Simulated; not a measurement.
# Ca4Tl4Ge2Hf2S2, a composed functional: a self-consistent calculation at fixed positions

Program: an electronic-structure code (development build), plane waves with its own PAW datasets. The cell is a stack of two films. It was generated, and needn't be a real material.

## Input

Lengths are in Å, energies in eV and positions fractional. Keys for the starting density, mixing and convergence are left out.

```yaml
crystal:
  lattice:
    - [3.671516, 0.024928, -0.03676]
    - [0.024928, 3.594536, -0.03307]
    - [-0.239637, -0.215584, 24.376042]
  atoms:
    - { symbol: Ca, position: [0.403299, 0.898203, 0.125766] }
    - { symbol: Ca, position: [0.397348, 0.903277, 0.294658] }
    - { symbol: Ca, position: [0.402746, 0.901596, 0.46316] }
    - { symbol: Ca, position: [0.402303, 0.903286, 0.633094] }
    - { symbol: Tl, position: [0.90113, 0.398178, 0.04109] }
    - { symbol: Tl, position: [0.900386, 0.398637, 0.209878] }
    - { symbol: Tl, position: [0.895508, 0.39832, 0.378548] }
    - { symbol: Tl, position: [0.900278, 0.403722, 0.547313] }
    - { symbol: Ge, position: [0.551139, 0.247169, 0.832705] }
    - { symbol: Ge, position: [0.049789, 0.757334, 0.832816] }
    - { symbol: Hf, position: [0.546058, 0.761108, 0.918898] }
    - { symbol: Hf, position: [0.048318, 0.261093, 0.747218] }
    - { symbol: S, position: [0.543594, 0.758843, 0.715633] }
    - { symbol: S, position: [0.053327, 0.25316, 0.950455] }
kpoints:
  mp_grid: { grid: [5, 5, 1], shift: [0.0, 0.0, 0.0] }
magnetization:
  spin_polarized: false
scf:
  occupations: { method: fermi_dirac, width: 0.038 }
  lower_state_search: "off"
hamiltonian:
  pseudopotentials: { kind: paw }
  xc: { exchange: r2scan, correlation: pbe }
basis:
  ecutwfc: 500
```

## Result

- Free energy: -94999.3183 eV per cell, -6785.6656 eV per atom (its zero depends on the PAW datasets)
- Energy extrapolated to zero smearing: -94999.2935 eV per cell
- Valence electrons: 184
- k-points at the start of the run: 13
- Spin: not polarised

Electrons near each atom are the smooth valence density's integral over a sphere (radii in Å: Ca 1.40, Tl 1.40, Ge 1.40, Hf 1.40, S 1.32). The spheres may overlap, only waves up to 11 Å⁻¹ are summed, and the values aren't ionic charges.

| Atom | Electrons |
|---|---|
| Ca 1 | 8.42 |
| Ca 2 | 8.42 |
| Ca 3 | 8.42 |
| Ca 4 | 8.85 |
| Tl 5 | 11.46 |
| Tl 6 | 11.39 |
| Tl 7 | 11.38 |
| Tl 8 | 11.36 |
| Ge 9 | 13.42 |
| Ge 10 | 13.42 |
| Hf 11 | 23.95 |
| Hf 12 | 23.99 |
| S 13 | 5.75 |
| S 14 | 5.64 |

Long-wave Fourier components of the smooth valence density, as its integral over the cell times exp(-iG·r), in electrons:

| h k l | d, Å | Re | Im |
|---|---|---|---|
| 0 0 1 | 24.369 | 22.3 | 37.8 |
| 0 0 2 | 12.185 | -16.2 | 28.6 |
| 0 0 3 | 8.123 | -16.4 | -0.30 |
| 0 0 4 | 6.092 | 1.81 | 0.25 |
| 0 0 5 | 4.874 | -4.13 | 14.0 |
| 0 0 6 | 4.062 | -19.5 | -8.69 |
| 1 0 0 | 3.671 | 5.94 | 4.47 |
| 1 0 -1 | 3.640 | -15.6 | 3.54 |
| 1 0 1 | 3.619 | -3.22 | 8.00 |
| 0 1 0 | 3.594 | -5.14 | -4.71 |
| 0 1 -1 | 3.565 | -5.52 | 5.96 |
| 0 1 1 | 3.546 | 2.09 | 15.7 |
| 1 0 -2 | 3.534 | -11.3 | 22.7 |
| 1 0 2 | 3.496 | -21.5 | -0.10 |

This state isn't known to be the ground state.
